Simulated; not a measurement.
# O3BaCr, LC-ωPBE: a self-consistent calculation at fixed positions

Program: an electronic-structure code (development build), plane waves with its own PAW datasets. The cell is a known structure type with other elements put in, at an estimated volume. It was generated, and needn't be a real material.

## Input

Lengths are in Å, energies in eV and positions fractional. Keys for the starting density, mixing and convergence are left out.

```yaml
crystal:
  lattice:
    - [4.11166647, 0.0, 0.0]
    - [0.0, 4.11166647, 0.0]
    - [0.0, 0.0, 4.11166647]
  atoms:
    - { symbol: O, position: [0.0, 0.5, 0.5], spin: 0.0 }
    - { symbol: O, position: [0.5, 0.0, 0.5], spin: 0.0 }
    - { symbol: O, position: [0.5, 0.5, 0.0], spin: 0.0 }
    - { symbol: Ba, position: [0.0, 0.0, 0.0], spin: 0.0 }
    - { symbol: Cr, position: [0.5, 0.5, 0.5], spin: 3.0 }
kpoints:
  mp_grid: { grid: [5, 5, 5], shift: [0, 0, 0] }
magnetization:
  spin_polarized: true
scf:
  occupations: { method: fermi_dirac, width: 0.0193 }
hamiltonian:
  pseudopotentials: { kind: paw }
  xc: lc_wpbe
basis:
  ecutwfc: 420
```

## Result

- Free energy: -11032.6630 eV per cell, -2206.5326 eV per atom (its zero depends on the PAW datasets)
- Energy extrapolated to zero smearing: -11032.6630 eV per cell
- Valence electrons: 42
- k-points at the start of the run: 10
- Spin: collinear
- Total spin moment of the cell: about 2.0 μB

Electrons near each atom are the smooth valence density's integral over a sphere (radii in Å: O 0.95, Ba 1.40, Cr 1.40). The spheres may overlap, only waves up to 11 Å⁻¹ are summed, and the values aren't ionic charges. The spin moments are the program's own, from other spheres that don't overlap.

| Atom | Electrons | Spin moment, μB |
|---|---|---|
| O 1 | 5.64 | -0.03 |
| O 2 | 5.64 | -0.03 |
| O 3 | 5.64 | -0.03 |
| Ba 4 | 7.34 | 0.00 |
| Cr 5 | 13.33 | 1.83 |

Long-wave Fourier components of the smooth valence density, as the integral over the cell of the density times exp(-iG·r), in electrons:

| h k l | d, Å | Re | Im |
|---|---|---|---|
| 0 0 1 | 4.112 | -10.5 | 0.00 |
| 0 1 0 | 4.112 | -10.5 | 0.00 |
| 1 0 0 | 4.112 | -10.5 | 0.00 |
| 0 1 1 | 2.907 | 7.65 | 0.00 |
| 0 1 -1 | 2.907 | 7.58 | 0.00 |
| 1 0 1 | 2.907 | 7.58 | 0.00 |
| 1 0 -1 | 2.907 | 7.65 | 0.00 |
| 1 1 0 | 2.907 | 7.58 | 0.00 |
| 1 -1 0 | 2.907 | 7.65 | 0.00 |
| 1 1 1 | 2.374 | 5.51 | 0.00 |
| 1 1 -1 | 2.374 | 5.51 | 0.00 |
| 1 -1 1 | 2.374 | 5.51 | 0.00 |
| 1 -1 -1 | 2.374 | 5.48 | 0.00 |
| 0 0 2 | 2.056 | 17.1 | 0.00 |

This state isn't known to be the ground state. A hybrid can settle in a wrong state on a partly filled d or f shell, so these values are doubtful.
